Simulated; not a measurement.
# Pd12SbSi5, a composed functional +U: a self-consistent calculation at fixed positions

Program: an electronic-structure code (development build), plane waves with its own PAW datasets. The cell is a crystal's, with a point defect. It was generated, and needn't be a real material.

## Input

Lengths are in Å, energies in eV and positions fractional. Keys for the starting density, mixing and convergence are left out.

```yaml
crystal:
  lattice:
    - [3.094481, 5.755892, 0.070392]
    - [-3.370188, 5.915071, -0.086774]
    - [0.166118, -0.009997, 7.248748]
  atoms:
    - { symbol: Pd, position: [0.253234, 0.742472, 0.001541] }
    - { symbol: Pd, position: [0.273625, 0.730472, 0.501278] }
    - { symbol: Pd, position: [0.749514, 0.002496, 0.008396] }
    - { symbol: Pd, position: [0.731976, 0.015871, 0.492716] }
    - { symbol: Pd, position: [0.990733, 0.259362, 0.007942] }
    - { symbol: Pd, position: [0.014164, 0.252947, 0.498227] }
    - { symbol: Pd, position: [0.596118, 0.396683, 0.237443] }
    - { symbol: Pd, position: [0.614027, 0.387542, 0.758235] }
    - { symbol: Pd, position: [0.390107, 0.985332, 0.244496] }
    - { symbol: Pd, position: [0.4205, 0.998002, 0.73674] }
    - { symbol: Pd, position: [0.018169, 0.59997, 0.24281] }
    - { symbol: Pd, position: [0.001122, 0.608272, 0.75546] }
    - { symbol: Sb, position: [0.3383, 0.340882, 0.011451] }
    - { symbol: Si, position: [0.34071, 0.325146, 0.50323] }
    - { symbol: Si, position: [0.678357, 0.654129, 0.008291] }
    - { symbol: Si, position: [0.673264, 0.654434, 0.493733] }
    - { symbol: Si, position: [0.989202, 0.999453, 0.255216] }
    - { symbol: Si, position: [0.995997, 0.991052, 0.750447] }
kpoints:
  mp_grid: { grid: [3, 3, 3], shift: [0.5, 0.0, 0.0] }
magnetization:
  spin_polarized: false
scf:
  occupations: { method: fermi_dirac, width: 0.0229 }
  lower_state_search: "off"
hamiltonian:
  pseudopotentials: { kind: paw }
  xc: { exchange: r2scan, correlation: pbe }
  hubbard:
    projectors: all-electron-ortho-atomic
    sites: [{ species: Pd, l: d, u_eff: 3.79 }]
basis:
  ecutwfc: 500
```

## Result

- Free energy: -93514.4805 eV per cell, -5195.2489 eV per atom (its zero depends on the PAW datasets)
- Energy extrapolated to zero smearing: -93514.4744 eV per cell
- Valence electrons: 251
- k-points at the start of the run: 14
- Spin: not polarised

Electrons near each atom are the smooth valence density's integral over a sphere (radii in Å: Pd 1.40, Sb 1.40, Si 1.40). The spheres may overlap, only waves up to 11 Å⁻¹ are summed, and the values aren't ionic charges.

| Atom | Electrons |
|---|---|
| Pd 1 | 17.69 |
| Pd 2 | 17.57 |
| Pd 3 | 17.72 |
| Pd 4 | 17.65 |
| Pd 5 | 17.60 |
| Pd 6 | 17.53 |
| Pd 7 | 17.53 |
| Pd 8 | 17.43 |
| Pd 9 | 17.42 |
| Pd 10 | 17.34 |
| Pd 11 | 17.49 |
| Pd 12 | 17.38 |
| Sb 13 | 13.48 |
| Si 14 | 3.45 |
| Si 15 | 3.35 |
| Si 16 | 3.30 |
| Si 17 | 3.77 |
| Si 18 | 3.58 |

Eigenvalues of the Hubbard occupation matrices (for one spin):

- Pd 1 4d: 0.92 0.92 0.95 0.96 0.97
- Pd 2 4d: 0.91 0.92 0.95 0.96 0.97
- Pd 3 4d: 0.92 0.92 0.95 0.96 0.97
- Pd 4 4d: 0.91 0.92 0.95 0.96 0.97
- Pd 5 4d: 0.91 0.93 0.96 0.96 0.97
- Pd 6 4d: 0.90 0.93 0.95 0.96 0.97
- Pd 7 4d: 0.90 0.94 0.95 0.97 0.99
- Pd 8 4d: 0.90 0.94 0.94 0.97 0.99
- Pd 9 4d: 0.90 0.94 0.94 0.96 0.99
- Pd 10 4d: 0.89 0.94 0.95 0.97 0.98
- Pd 11 4d: 0.89 0.94 0.95 0.96 0.98
- Pd 12 4d: 0.90 0.94 0.94 0.97 0.98

Long-wave Fourier components of the smooth valence density, as its integral over the cell times exp(-iG·r), in electrons:

| h k l | d, Å | Re | Im |
|---|---|---|---|
| 0 0 1 | 7.243 | 12.7 | -3.86 |
| 1 1 0 | 5.830 | 8.75 | 11.8 |
| 0 1 0 | 5.766 | 3.87 | -9.20 |
| 1 0 0 | 5.535 | 2.45 | -8.39 |
| 0 1 -1 | 4.607 | -7.55 | -6.86 |
| 1 1 -1 | 4.544 | 0.51 | 12.7 |
| 1 1 1 | 4.539 | -0.92 | 7.75 |
| 1 0 1 | 4.485 | -5.16 | -5.13 |
| 0 1 1 | 4.420 | -8.09 | -6.58 |
| 1 0 -1 | 4.315 | 3.16 | -3.54 |
| 0 0 2 | 3.621 | 11.7 | -7.31 |
| 1 2 0 | 3.403 | -43.6 | -4.86 |
| 2 1 0 | 3.261 | -42.9 | 3.56 |
| 1 -1 0 | 3.227 | -48.4 | 2.44 |

This state isn't known to be the ground state.
